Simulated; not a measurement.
# Ni2Zr4, a composed functional: a self-consistent calculation at fixed positions

Program: an electronic-structure code (development build), plane waves with its own PAW datasets. The cell is a known structure type with other elements put in, at an estimated volume. It was generated, and needn't be a real material.

## Input

Lengths are in Å, energies in eV and positions fractional. Keys for the starting density, mixing and convergence are left out.

```yaml
crystal:
  lattice:
    - [-3.148721, 3.148721, 2.759631]
    - [3.148721, -3.148721, 2.759631]
    - [3.148721, 3.148721, -2.759631]
  atoms:
    - { symbol: Ni, position: [0.25, 0.25, 0.0] }
    - { symbol: Ni, position: [0.75, 0.75, 0.0] }
    - { symbol: Zr, position: [0.6728, 0.1728, 0.8456] }
    - { symbol: Zr, position: [0.1728, 0.3272, 0.5] }
    - { symbol: Zr, position: [0.3272, 0.8272, 0.1544] }
    - { symbol: Zr, position: [0.8272, 0.6728, 0.5] }
kpoints:
  mp_grid: { grid: [4, 4, 4], shift: [0.5, 0.5, 0.5] }
magnetization:
  spin_polarized: false
scf:
  occupations: { method: gaussian, width: 0.0132 }
  lower_state_search: "off"
hamiltonian:
  pseudopotentials: { kind: paw }
  xc: { exchange: r2scan, correlation: pbe }
basis:
  ecutwfc: 500
```

## Result

- Free energy: -28468.6696 eV per cell, -4744.7783 eV per atom (its zero depends on the PAW datasets)
- Energy extrapolated to zero smearing: -28468.6695 eV per cell
- Valence electrons: 84
- k-points at the start of the run: 11
- Spin: not polarised

Electrons near each atom are the smooth valence density's integral over a sphere (radii in Å: Ni 1.38, Zr 1.40). The spheres may overlap, only waves up to 11 Å⁻¹ are summed, and the values aren't ionic charges.

| Atom | Electrons |
|---|---|
| Ni 1 | 17.97 |
| Ni 2 | 17.97 |
| Zr 3 | 10.07 |
| Zr 4 | 10.07 |
| Zr 5 | 10.07 |
| Zr 6 | 10.07 |

Long-wave Fourier components of the smooth valence density, as its integral over the cell times exp(-iG·r), in electrons:

| h k l | d, Å | Re | Im |
|---|---|---|---|
| 1 -1 0 | 4.453 | 24.1 | 0.00 |
| 0 0 1 | 4.453 | 24.1 | 0.00 |
| 1 -1 1 | 3.149 | 13.8 | 0.00 |
| 1 -1 -1 | 3.149 | 13.8 | 0.00 |
| 1 1 -1 | 2.760 | -5.09 | 0.00 |
| 0 1 1 | 2.509 | 13.5 | 0.00 |
| 0 1 -2 | 2.509 | -13.5 | 0.00 |
| 1 0 1 | 2.509 | -13.5 | 0.00 |
| 1 0 -2 | 2.509 | 13.5 | 0.00 |
| 1 -2 0 | 2.509 | -13.5 | 0.00 |
| 1 -2 1 | 2.509 | 13.5 | 0.00 |
| 2 -1 0 | 2.509 | 13.5 | 0.00 |
| 2 -1 -1 | 2.509 | -13.5 | 0.00 |
| 0 2 -1 | 2.346 | -27.2 | 0.00 |

This state isn't known to be the ground state.
